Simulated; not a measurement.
# K3Mn3F9, a composed functional: a self-consistent calculation at fixed positions

Program: an electronic-structure code (development build), plane waves with its own PAW datasets. The cell is a known structure type with other elements put in, then strained and with its atoms displaced. It was generated, and needn't be a real material.

## Input

Lengths are in Å, energies in eV and positions fractional. Keys for the starting density, mixing and convergence are left out.

```yaml
crystal:
  lattice:
    - [3.081138, 5.132071, 0.162383]
    - [-3.022729, 5.098348, 0.127115]
    - [0.024032, -3.203976, 7.290778]
  atoms:
    - { symbol: K, position: [0.983057, 0.010029, 0.002004] }
    - { symbol: K, position: [0.21349, 0.217222, 0.663652] }
    - { symbol: K, position: [0.772417, 0.781427, 0.349253] }
    - { symbol: Mn, position: [0.516152, 0.481205, 0.492433] }
    - { symbol: Mn, position: [0.369086, 0.389952, 0.148146] }
    - { symbol: Mn, position: [0.616433, 0.632527, 0.860074] }
    - { symbol: F, position: [0.689807, 0.259809, 0.669105] }
    - { symbol: F, position: [0.684643, 0.712001, 0.680081] }
    - { symbol: F, position: [0.243905, 0.707563, 0.680353] }
    - { symbol: F, position: [0.26595, 0.74368, 0.325362] }
    - { symbol: F, position: [0.755962, 0.296795, 0.320218] }
    - { symbol: F, position: [0.300512, 0.292256, 0.333417] }
    - { symbol: F, position: [0.493322, 0.500335, 0.993481] }
    - { symbol: F, position: [0.006796, 0.502594, 0.99748] }
    - { symbol: F, position: [0.509431, 0.993348, 0.001868] }
kpoints:
  mp_grid: { grid: [4, 4, 3], shift: [0.0, 0.5, 0.0] }
magnetization:
  spin_polarized: false
scf:
  occupations: { method: fermi_dirac, width: 0.0185 }
  lower_state_search: "off"
hamiltonian:
  pseudopotentials: { kind: paw }
  xc: { exchange: rpw86, correlation: lda }
basis:
  ecutwfc: 420
```

## Result

- Free energy: -24007.6061 eV per cell, -1600.5071 eV per atom (its zero depends on the PAW datasets)
- Energy extrapolated to zero smearing: -24007.5915 eV per cell
- Valence electrons: 135
- k-points at the start of the run: 24
- Spin: not polarised

Electrons near each atom are the smooth valence density's integral over a sphere (radii in Å: K 1.40, Mn 1.40, F 0.96). The spheres may overlap, only waves up to 11 Å⁻¹ are summed, and the values aren't ionic charges.

| Atom | Electrons |
|---|---|
| K 1 | 7.80 |
| K 2 | 7.80 |
| K 3 | 7.80 |
| Mn 4 | 14.88 |
| Mn 5 | 14.66 |
| Mn 6 | 14.86 |
| F 7 | 6.73 |
| F 8 | 6.77 |
| F 9 | 6.69 |
| F 10 | 6.71 |
| F 11 | 6.71 |
| F 12 | 6.74 |
| F 13 | 6.74 |
| F 14 | 6.72 |
| F 15 | 6.73 |

Long-wave Fourier components of the smooth valence density, as its integral over the cell times exp(-iG·r), in electrons:

| h k l | d, Å | Re | Im |
|---|---|---|---|
| 0 0 1 | 7.378 | 4.35 | -0.37 |
| 1 0 0 | 5.167 | -35.3 | 0.47 |
| 0 1 0 | 5.098 | -35.5 | -0.13 |
| 1 1 -1 | 4.918 | -36.2 | 0.97 |
| 1 1 0 | 4.741 | 15.5 | 1.75 |
| 1 0 -1 | 4.685 | 16.2 | 0.62 |
| 0 1 -1 | 4.683 | 16.9 | 1.22 |
| 1 0 1 | 3.890 | -9.01 | -2.15 |
| 0 1 1 | 3.832 | -10.2 | 4.06 |
| 0 0 2 | 3.689 | 4.03 | 2.53 |
| 1 1 -2 | 3.653 | -10.2 | 0.87 |
| 1 1 1 | 3.442 | 10.8 | -1.53 |
| 0 1 -2 | 3.344 | 12.1 | 0.20 |
| 1 0 -2 | 3.326 | 10.9 | 4.23 |

This state isn't known to be the ground state.
